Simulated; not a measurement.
# Si2Ga, PBE: a self-consistent calculation at fixed positions

Program: an electronic-structure code (development build), plane waves with its own PAW datasets. The cell is a known structure type with other elements put in, then strained and with its atoms displaced. It was generated, and needn't be a real material.

## Input

Lengths are in Å, energies in eV and positions fractional. Keys for the starting density, mixing and convergence are left out.

```yaml
crystal:
  lattice:
    - [0.005485, 3.311769, 0.006412]
    - [3.290285, 0.005457, 0.000165]
    - [1.647683, 1.650784, -4.027049]
  atoms:
    - { symbol: Si, position: [0.350921, 0.342572, 0.316461] }
    - { symbol: Si, position: [0.66102, 0.680729, 0.662759] }
    - { symbol: Ga, position: [0.005336, 0.96707, 0.997831] }
kpoints:
  mp_grid: { grid: [6, 6, 5], shift: [0.5, 0.0, 0.5] }
magnetization:
  spin_polarized: false
scf:
  occupations: { method: fermi_dirac }
  lower_state_search: "off"
hamiltonian:
  pseudopotentials: { kind: paw }
  xc: pbe
basis:
  ecutwfc: 420
```

## Result

- Free energy: -5053.2037 eV per cell, -1684.4012 eV per atom (its zero depends on the PAW datasets)
- Energy extrapolated to zero smearing: -5053.1808 eV per cell
- Valence electrons: 21
- k-points at the start of the run: 90
- Spin: not polarised

Electrons near each atom are the smooth valence density's integral over a sphere (radii in Å: Si 1.40, Ga 1.40). The spheres may overlap, only waves up to 11 Å⁻¹ are summed, and the values aren't ionic charges.

| Atom | Electrons |
|---|---|
| Si 1 | 3.39 |
| Si 2 | 3.38 |
| Ga 3 | 12.32 |

Long-wave Fourier components of the smooth valence density, as its integral over the cell times exp(-iG·r), in electrons:

| h k l | d, Å | Re | Im |
|---|---|---|---|
| 0 0 1 | 4.030 | 8.58 | 0.02 |
| 1 0 0 | 3.067 | 7.91 | -0.26 |
| 1 0 1 | 3.059 | 8.12 | -0.21 |
| 0 1 0 | 3.046 | 7.88 | 1.97 |
| 0 1 1 | 3.046 | 7.72 | 2.02 |
| 1 1 1 | 2.338 | 8.28 | 1.42 |
| 1 -1 0 | 2.330 | 8.15 | -1.82 |
| 1 0 -1 | 2.091 | 7.31 | -0.35 |
| 1 0 2 | 2.083 | 7.27 | -0.03 |
| 0 1 -1 | 2.081 | 7.14 | 1.35 |
| 0 1 2 | 2.081 | 7.08 | 1.66 |
| 1 1 0 | 2.025 | 6.87 | 1.21 |
| 1 1 2 | 2.020 | 6.82 | 1.39 |
| 1 -1 -1 | 2.020 | 6.74 | -1.75 |

This state isn't known to be the ground state.
